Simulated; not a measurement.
# O4S2Sc3, r2SCAN: a self-consistent calculation at fixed positions

Program: an electronic-structure code (development build), plane waves with its own PAW datasets. The cell is a crystal's, with a point defect. It was generated, and needn't be a real material.

## Input

Lengths are in Å, energies in eV and positions fractional. Keys for the starting density, mixing and convergence are left out.

```yaml
crystal:
  lattice:
    - [1.77021, 3.068155, -1.4e-05]
    - [-1.775505, 3.071212, -0.000433]
    - [0.001491, -0.000917, 12.621359]
  atoms:
    - { symbol: O, position: [0.283529, 0.336349, 0.069006] }
    - { symbol: O, position: [0.681486, 0.683901, 0.557118] }
    - { symbol: O, position: [0.316816, 0.326879, 0.445931] }
    - { symbol: O, position: [0.676202, 0.65818, 0.926017] }
    - { symbol: S, position: [0.01265, 0.985037, 0.244084] }
    - { symbol: S, position: [0.956131, 0.972331, 0.7577] }
    - { symbol: Sc, position: [0.327071, 0.361201, 0.89675] }
    - { symbol: Sc, position: [0.685077, 0.712474, 0.396375] }
    - { symbol: Sc, position: [0.67952, 0.637329, 0.095583] }
kpoints:
  mp_grid: { grid: [6, 6, 2], shift: [0.5, 0.0, 0.0] }
magnetization:
  spin_polarized: false
scf:
  occupations: { method: fermi_dirac, width: 0.0218 }
  lower_state_search: "off"
hamiltonian:
  pseudopotentials: { kind: paw }
  xc: r2scan
basis:
  ecutwfc: 500
```

## Result

- Free energy: -10515.9552 eV per cell, -1168.4395 eV per atom (its zero depends on the PAW datasets)
- Energy extrapolated to zero smearing: -10515.9420 eV per cell
- Valence electrons: 69
- k-points at the start of the run: 36
- Spin: not polarised

Electrons near each atom are the smooth valence density's integral over a sphere (radii in Å: O 0.95, S 1.32, Sc 1.40). The spheres may overlap, only waves up to 11 Å⁻¹ are summed, and the values aren't ionic charges.

| Atom | Electrons |
|---|---|
| O 1 | 5.82 |
| O 2 | 5.27 |
| O 3 | 5.59 |
| O 4 | 5.81 |
| S 5 | 5.40 |
| S 6 | 5.06 |
| Sc 7 | 9.95 |
| Sc 8 | 9.90 |
| Sc 9 | 10.01 |

Long-wave Fourier components of the smooth valence density, as its integral over the cell times exp(-iG·r), in electrons:

| h k l | d, Å | Re | Im |
|---|---|---|---|
| 0 0 1 | 12.621 | 8.66 | -5.66 |
| 0 0 2 | 6.311 | 14.0 | 9.34 |
| 0 0 3 | 4.207 | -5.68 | -7.17 |
| 0 0 4 | 3.155 | -11.0 | 2.11 |
| 0 1 0 | 3.073 | -13.3 | 6.86 |
| 1 1 0 | 3.070 | -16.5 | -3.07 |
| 1 0 0 | 3.068 | -9.75 | 5.96 |
| 0 1 -1 | 2.986 | -8.98 | -5.38 |
| 0 1 1 | 2.985 | -2.96 | -4.27 |
| 1 1 -1 | 2.983 | 5.14 | -1.09 |
| 1 1 1 | 2.983 | -4.30 | 5.05 |
| 1 0 1 | 2.981 | 1.06 | -4.04 |
| 1 0 -1 | 2.981 | -4.25 | -5.09 |
| 0 1 -2 | 2.763 | -14.9 | 2.66 |

This state isn't known to be the ground state.
